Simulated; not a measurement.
# Ba4Si4N8, PBE: a self-consistent calculation at fixed positions

Program: an electronic-structure code (development build), plane waves with its own PAW datasets. The cell is strained, with displaced atoms. It was generated, and needn't be a real material.

## Input

Lengths are in Å, energies in eV and positions fractional. Keys for the starting density, mixing and convergence are left out.

```yaml
crystal:
  lattice:
    - [5.683066, 0.076946, -0.04899]
    - [2.763548, -5.656371, -0.056809]
    - [0.066301, -0.04315, -7.847065]
  atoms:
    - { symbol: Ba, position: [0.351792, 0.341793, 0.922362] }
    - { symbol: Ba, position: [0.169659, 0.66087, 0.431674] }
    - { symbol: Ba, position: [0.656771, 0.661036, 0.068895] }
    - { symbol: Ba, position: [0.834825, 0.321512, 0.566802] }
    - { symbol: Si, position: [0.051172, 0.903846, 0.865051] }
    - { symbol: Si, position: [0.458951, 0.090035, 0.368286] }
    - { symbol: Si, position: [0.950442, 0.092858, 0.148455] }
    - { symbol: Si, position: [0.551972, 0.902835, 0.638107] }
    - { symbol: "N", position: [0.415782, 0.188288, 0.587068] }
    - { symbol: "N", position: [0.1041, 0.795907, 0.082296] }
    - { symbol: "N", position: [0.595889, 0.79509, 0.42005] }
    - { symbol: "N", position: [0.906208, 0.203134, 0.922073] }
    - { symbol: "N", position: [0.340708, 0.807734, 0.761733] }
    - { symbol: "N", position: [0.151545, 0.223043, 0.247441] }
    - { symbol: "N", position: [0.657132, 0.198217, 0.247166] }
    - { symbol: "N", position: [0.857643, 0.81965, 0.742648] }
kpoints:
  mp_grid: { grid: [4, 3, 3], shift: [0.5, 0.5, 0.5] }
magnetization:
  spin_polarized: false
scf:
  occupations: { method: methfessel_paxton, width: 0.0837 }
  lower_state_search: "off"
hamiltonian:
  pseudopotentials: { kind: paw }
  xc: pbe
basis:
  ecutwfc: 420
```

## Result

- Free energy: -29430.5041 eV per cell, -1839.4065 eV per atom (its zero depends on the PAW datasets)
- Energy extrapolated to zero smearing: -29430.5041 eV per cell
- Valence electrons: 96
- k-points at the start of the run: 18
- Spin: not polarised

Electrons near each atom are the smooth valence density's integral over a sphere (radii in Å: Ba 1.40, Si 1.40, N 1.02). The spheres may overlap, only waves up to 11 Å⁻¹ are summed, and the values aren't ionic charges.

| Atom | Electrons |
|---|---|
| Ba 1 | 7.40 |
| Ba 2 | 7.39 |
| Ba 3 | 7.39 |
| Ba 4 | 7.40 |
| Si 5 | 5.77 |
| Si 6 | 5.30 |
| Si 7 | 5.28 |
| Si 8 | 5.51 |
| N 9 | 5.15 |
| N 10 | 5.06 |
| N 11 | 5.08 |
| N 12 | 5.03 |
| N 13 | 5.07 |
| N 14 | 4.92 |
| N 15 | 5.08 |
| N 16 | 5.05 |

Long-wave Fourier components of the smooth valence density, as the integral over the cell of the density times exp(-iG·r), in electrons:

| h k l | d, Å | Re | Im |
|---|---|---|---|
| 0 0 1 | 7.846 | -0.01 | 0.32 |
| 0 1 0 | 5.693 | 6.06 | -0.46 |
| 1 0 0 | 5.140 | -0.79 | 0.08 |
| 1 1 0 | 5.029 | 2.21 | 0.99 |
| 0 1 1 | 4.633 | -4.16 | 1.81 |
| 0 1 -1 | 4.583 | 2.41 | -1.28 |
| 1 0 1 | 4.320 | 6.70 | -1.03 |
| 1 0 -1 | 4.279 | 5.90 | -0.32 |
| 1 1 1 | 4.273 | 7.17 | 0.10 |
| 1 1 -1 | 4.195 | 8.82 | -1.47 |
| 0 0 2 | 3.923 | 3.66 | 0.14 |
| 0 1 2 | 3.248 | -8.43 | -0.17 |
| 0 1 -2 | 3.213 | -7.60 | 1.56 |
| 1 -1 0 | 3.196 | -1.12 | 0.94 |

This state isn't known to be the ground state.
